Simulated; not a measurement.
# Li4Zn2Sn2Se8, r2SCAN: a self-consistent calculation at fixed positions

Program: an electronic-structure code (development build), plane waves with its own PAW datasets. The cell is strained, with displaced atoms. It was generated, and needn't be a real material.

## Input

Lengths are in Å, energies in eV and positions fractional. Keys for the starting density, mixing and convergence are left out.

```yaml
crystal:
  lattice:
    - [6.65173, -0.015363, 0.002863]
    - [-0.016157, 6.998849, 0.020022]
    - [-0.00366, 0.023721, 8.260278]
  atoms:
    - { symbol: Li, position: [0.375511, 0.162023, 0.356843] }
    - { symbol: Li, position: [0.890158, 0.848131, 0.859017] }
    - { symbol: Li, position: [0.365755, 0.668865, 0.090358] }
    - { symbol: Li, position: [0.870283, 0.319452, 0.590665] }
    - { symbol: Zn, position: [0.375439, 0.673868, 0.595974] }
    - { symbol: Zn, position: [0.868432, 0.338441, 0.101813] }
    - { symbol: Sn, position: [0.862573, 0.816994, 0.360442] }
    - { symbol: Sn, position: [0.355015, 0.184767, 0.858035] }
    - { symbol: Se, position: [0.499831, 0.82715, 0.360456] }
    - { symbol: Se, position: [0.997605, 0.198938, 0.862386] }
    - { symbol: Se, position: [0.487372, 0.341451, 0.620253] }
    - { symbol: Se, position: [0.985866, 0.654929, 0.106742] }
    - { symbol: Se, position: [0.486531, 0.833595, 0.853076] }
    - { symbol: Se, position: [0.996353, 0.163764, 0.355638] }
    - { symbol: Se, position: [0.006607, 0.663849, 0.622685] }
    - { symbol: Se, position: [0.487, 0.332701, 0.118424] }
kpoints:
  mp_grid: { grid: [3, 3, 2], shift: [0.5, 0.0, 0.0] }
magnetization:
  spin_polarized: false
scf:
  occupations: { method: fermi_dirac, width: 0.083 }
  lower_state_search: "off"
hamiltonian:
  pseudopotentials: { kind: paw }
  xc: r2scan
basis:
  ecutwfc: 500
```

## Result

- Free energy: -63388.6504 eV per cell, -3961.7906 eV per atom (its zero depends on the PAW datasets)
- Energy extrapolated to zero smearing: -63388.6504 eV per cell
- Valence electrons: 192
- k-points at the start of the run: 10
- Spin: not polarised

Electrons near each atom are the smooth valence density's integral over a sphere (radii in Å: Li 1.40, Zn 1.40, Sn 1.40, Se 1.40). The spheres may overlap, only waves up to 11 Å⁻¹ are summed, and the values aren't ionic charges.

| Atom | Electrons |
|---|---|
| Li 1 | 2.85 |
| Li 2 | 2.76 |
| Li 3 | 2.84 |
| Li 4 | 2.85 |
| Zn 5 | 11.33 |
| Zn 6 | 11.33 |
| Sn 7 | 12.30 |
| Sn 8 | 12.39 |
| Se 9 | 15.22 |
| Se 10 | 15.26 |
| Se 11 | 15.20 |
| Se 12 | 15.16 |
| Se 13 | 15.09 |
| Se 14 | 15.11 |
| Se 15 | 15.10 |
| Se 16 | 15.12 |

Long-wave Fourier components of the smooth valence density, as the integral over the cell of the density times exp(-iG·r), in electrons:

| h k l | d, Å | Re | Im |
|---|---|---|---|
| 0 0 1 | 8.260 | 0.72 | 1.07 |
| 0 1 0 | 6.999 | -5.17 | -1.00 |
| 1 0 0 | 6.652 | 0.35 | -2.63 |
| 0 1 1 | 5.355 | 1.00 | -25.2 |
| 0 1 -1 | 5.325 | -6.45 | -21.7 |
| 1 0 1 | 5.181 | 23.8 | -13.8 |
| 1 0 -1 | 5.181 | -15.9 | 15.4 |
| 1 -1 0 | 4.833 | 0.95 | 1.86 |
| 1 1 0 | 4.810 | -5.33 | -2.19 |
| 1 -1 -1 | 4.178 | -8.60 | -6.06 |
| 1 1 1 | 4.164 | -9.49 | -8.40 |
| 1 -1 1 | 4.164 | -8.16 | -12.2 |
| 1 1 -1 | 4.150 | -10.3 | -7.44 |
| 0 0 2 | 4.130 | -2.66 | 0.66 |

This state isn't known to be the ground state.
